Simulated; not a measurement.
# Be2Br2, r2SCAN: a self-consistent calculation at fixed positions

Program: an electronic-structure code (development build), plane waves with its own PAW datasets. The cell is a known structure type with other elements put in, then strained and with its atoms displaced. It was generated, and needn't be a real material.

## Input

Lengths are in Å, energies in eV and positions fractional. Keys for the starting density, mixing and convergence are left out.

```yaml
crystal:
  lattice:
    - [1.761036, 3.228561, 0.016515]
    - [-1.839382, 3.273794, 0.008851]
    - [0.012439, 0.023769, 5.839315]
  atoms:
    - { symbol: Be, position: [0.333088, 0.338486, 0.010185] }
    - { symbol: Be, position: [0.66162, 0.671135, 0.497499] }
    - { symbol: Br, position: [0.347217, 0.323332, 0.376964] }
    - { symbol: Br, position: [0.671999, 0.664648, 0.873787] }
kpoints:
  mp_grid: { grid: [6, 6, 3], shift: [0.5, 0.0, 0.0] }
magnetization:
  spin_polarized: false
scf:
  occupations: { method: methfessel_paxton, width: 0.1924 }
  lower_state_search: "off"
hamiltonian:
  pseudopotentials: { kind: paw }
  xc: r2scan
basis:
  ecutwfc: 500
```

## Result

- Free energy: -5769.2712 eV per cell, -1442.3178 eV per atom (its zero depends on the PAW datasets)
- Energy extrapolated to zero smearing: -5769.2710 eV per cell
- Valence electrons: 18
- k-points at the start of the run: 54
- Spin: not polarised

Electrons near each atom are the smooth valence density's integral over a sphere (radii in Å: Be 1.31, Br 1.40). The spheres may overlap, only waves up to 11 Å⁻¹ are summed, and the values aren't ionic charges.

| Atom | Electrons |
|---|---|
| Be 1 | 2.10 |
| Be 2 | 2.13 |
| Br 3 | 6.34 |
| Br 4 | 6.30 |

Long-wave Fourier components of the smooth valence density, as its integral over the cell times exp(-iG·r), in electrons:

| h k l | d, Å | Re | Im |
|---|---|---|---|
| 0 0 1 | 5.839 | -0.08 | -0.04 |
| 1 1 0 | 3.250 | -3.69 | 0.06 |
| 0 1 0 | 3.182 | -3.50 | -0.07 |
| 1 0 0 | 3.117 | -3.62 | 0.18 |
| 0 0 2 | 2.920 | 0.95 | 5.26 |
| 1 1 1 | 2.850 | 3.04 | -2.37 |
| 1 1 -1 | 2.830 | -3.09 | -2.21 |
| 0 1 1 | 2.794 | -3.16 | 2.21 |
| 0 1 -1 | 2.794 | 2.91 | 2.44 |
| 1 0 1 | 2.758 | -2.64 | 2.35 |
| 1 0 -1 | 2.741 | 3.01 | 1.98 |
| 1 1 2 | 2.181 | -0.11 | -1.17 |
| 1 1 -2 | 2.163 | -0.09 | 1.20 |
| 0 1 2 | 2.151 | -0.07 | -1.13 |

This state isn't known to be the ground state.
